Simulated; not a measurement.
# Th2Mg4, r2SCAN: a self-consistent calculation at fixed positions

Program: an electronic-structure code (development build), plane waves with its own PAW datasets. The cell is disordered. It was generated, and needn't be a real material.

## Input

Lengths are in Å, energies in eV and positions fractional. Keys for the starting density, mixing and convergence are left out.

```yaml
crystal:
  lattice:
    - [4.975379, -0.238556, 0.977371]
    - [0.292737, 5.763771, 0.982055]
    - [-1.382369, 0.158147, 5.33383]
  atoms:
    - { symbol: Th, position: [0.275229, 0.594598, 0.130644] }
    - { symbol: Th, position: [0.470757, 0.194455, 0.777725] }
    - { symbol: Mg, position: [0.498408, 0.723959, 0.617394] }
    - { symbol: Mg, position: [0.773084, 0.875282, 0.217462] }
    - { symbol: Mg, position: [0.984294, 0.911658, 0.672564] }
    - { symbol: Mg, position: [0.946529, 0.469115, 0.585051] }
kpoints:
  mp_grid: { grid: [4, 3, 4], shift: [0.5, 0.5, 0.5] }
magnetization:
  spin_polarized: false
scf:
  occupations: { method: fermi_dirac }
  lower_state_search: "off"
hamiltonian:
  pseudopotentials: { kind: paw }
  xc: r2scan
basis:
  ecutwfc: 500
```

## Result

- Free energy: -34190.3316 eV per cell, -5698.3886 eV per atom (its zero depends on the PAW datasets)
- Energy extrapolated to zero smearing: -34190.2497 eV per cell
- Valence electrons: 64
- k-points at the start of the run: 24
- Spin: not polarised

Electrons near each atom are the smooth valence density's integral over a sphere (radii in Å: Th 1.40, Mg 1.40). The spheres may overlap, only waves up to 11 Å⁻¹ are summed, and the values aren't ionic charges.

| Atom | Electrons |
|---|---|
| Th 1 | 8.55 |
| Th 2 | 8.59 |
| Mg 3 | 9.27 |
| Mg 4 | 9.09 |
| Mg 5 | 9.16 |
| Mg 6 | 9.14 |

Long-wave Fourier components of the smooth valence density, as its integral over the cell times exp(-iG·r), in electrons:

| h k l | d, Å | Re | Im |
|---|---|---|---|
| 0 1 0 | 5.754 | -0.47 | 14.8 |
| 0 0 1 | 5.412 | -9.36 | 11.7 |
| 1 0 0 | 5.061 | 0.46 | 3.01 |
| 0 1 1 | 4.354 | 8.63 | -2.31 |
| 1 1 0 | 3.892 | -2.85 | 8.47 |
| 1 0 -1 | 3.829 | -8.21 | -4.39 |
| 1 -1 0 | 3.715 | 3.51 | 7.45 |
| 0 1 -1 | 3.629 | -1.47 | -4.57 |
| 1 0 1 | 3.577 | -2.50 | -4.75 |
| 1 -1 -1 | 3.333 | -7.98 | 2.13 |
| 1 1 1 | 3.269 | 9.74 | 13.1 |
| 1 1 -1 | 3.060 | -4.71 | 6.81 |
| 0 2 0 | 2.877 | 1.76 | 8.31 |
| 1 -1 1 | 2.849 | 10.2 | -2.64 |

This state isn't known to be the ground state.
